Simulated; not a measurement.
# P2Eu2Au2, r2SCAN: a self-consistent calculation at fixed positions

Program: an electronic-structure code (development build), plane waves with its own PAW datasets. The cell matches entry 7209386 of the Crystallography Open Database, at 1.046 times its volume per atom.

## Input

Lengths are in Å, energies in eV and positions fractional. Keys for the starting density, mixing and convergence are left out.

```yaml
crystal:
  lattice:
    - [4.37808421, 0.0, 0.0]
    - [-2.18904211, 3.79153462, 0.0]
    - [0.0, 0.0, 8.38261522]
  atoms:
    - { symbol: P, position: [0.3333, 0.6667, 0.25] }
    - { symbol: P, position: [0.6666, 0.3333, 0.75] }
    - { symbol: Eu, position: [0.0, 0.0, 0.0] }
    - { symbol: Eu, position: [0.0, 0.0, 0.5] }
    - { symbol: Au, position: [0.3333, 0.6667, 0.75] }
    - { symbol: Au, position: [0.6666, 0.3333, 0.25] }
kpoints:
  mp_grid: { grid: [5, 5, 2], shift: [0.0, 0.0, 0.5] }
magnetization:
  spin_polarized: true
scf:
  occupations: { method: fermi_dirac }
hamiltonian:
  pseudopotentials: { kind: paw }
  xc: r2scan
basis:
  ecutwfc: 500
```

## Result

- Free energy: -45412.1037 eV per cell, -7568.6839 eV per atom (its zero depends on the PAW datasets)
- Energy extrapolated to zero smearing: -45412.0456 eV per cell
- Valence electrons: 82
- k-points at the start of the run: 9
- Spin: collinear
- Total spin moment of the cell: about 13.9 μB

Electrons near each atom are the smooth valence density's integral over a sphere (radii in Å: P 1.39, Eu 1.40, Au 1.40). The spheres may overlap, only waves up to 11 Å⁻¹ are summed, and the values aren't ionic charges. The spin moments are the program's own, from other spheres that don't overlap.

| Atom | Electrons | Spin moment, μB |
|---|---|---|
| P 1 | 4.57 | -0.06 |
| P 2 | 4.57 | -0.06 |
| Eu 3 | 14.76 | 6.85 |
| Eu 4 | 14.76 | 6.85 |
| Au 5 | 18.00 | -0.02 |
| Au 6 | 18.00 | -0.02 |

Long-wave Fourier components of the smooth valence density, as its integral over the cell times exp(-iG·r), in electrons:

| h k l | d, Å | Re | Im |
|---|---|---|---|
| 0 0 2 | 4.191 | -10.8 | 0.00 |
| 0 1 0 | 3.792 | 6.52 | 0.00 |
| 1 0 0 | 3.792 | 6.51 | -0.01 |
| 1 -1 0 | 3.792 | 6.51 | -0.01 |
| 0 1 1 | 3.455 | -18.6 | 0.00 |
| 0 1 -1 | 3.455 | 18.6 | 0.00 |
| 1 0 1 | 3.455 | 18.6 | 0.01 |
| 1 0 -1 | 3.455 | -18.6 | -0.01 |
| 1 -1 1 | 3.455 | -18.6 | -0.01 |
| 1 -1 -1 | 3.455 | 18.6 | 0.01 |
| 0 1 2 | 2.812 | 30.9 | 0.00 |
| 0 1 -2 | 2.812 | 30.9 | 0.00 |
| 1 -1 2 | 2.812 | 30.9 | 0.00 |
| 1 -1 -2 | 2.812 | 30.9 | 0.00 |

This state isn't known to be the ground state.
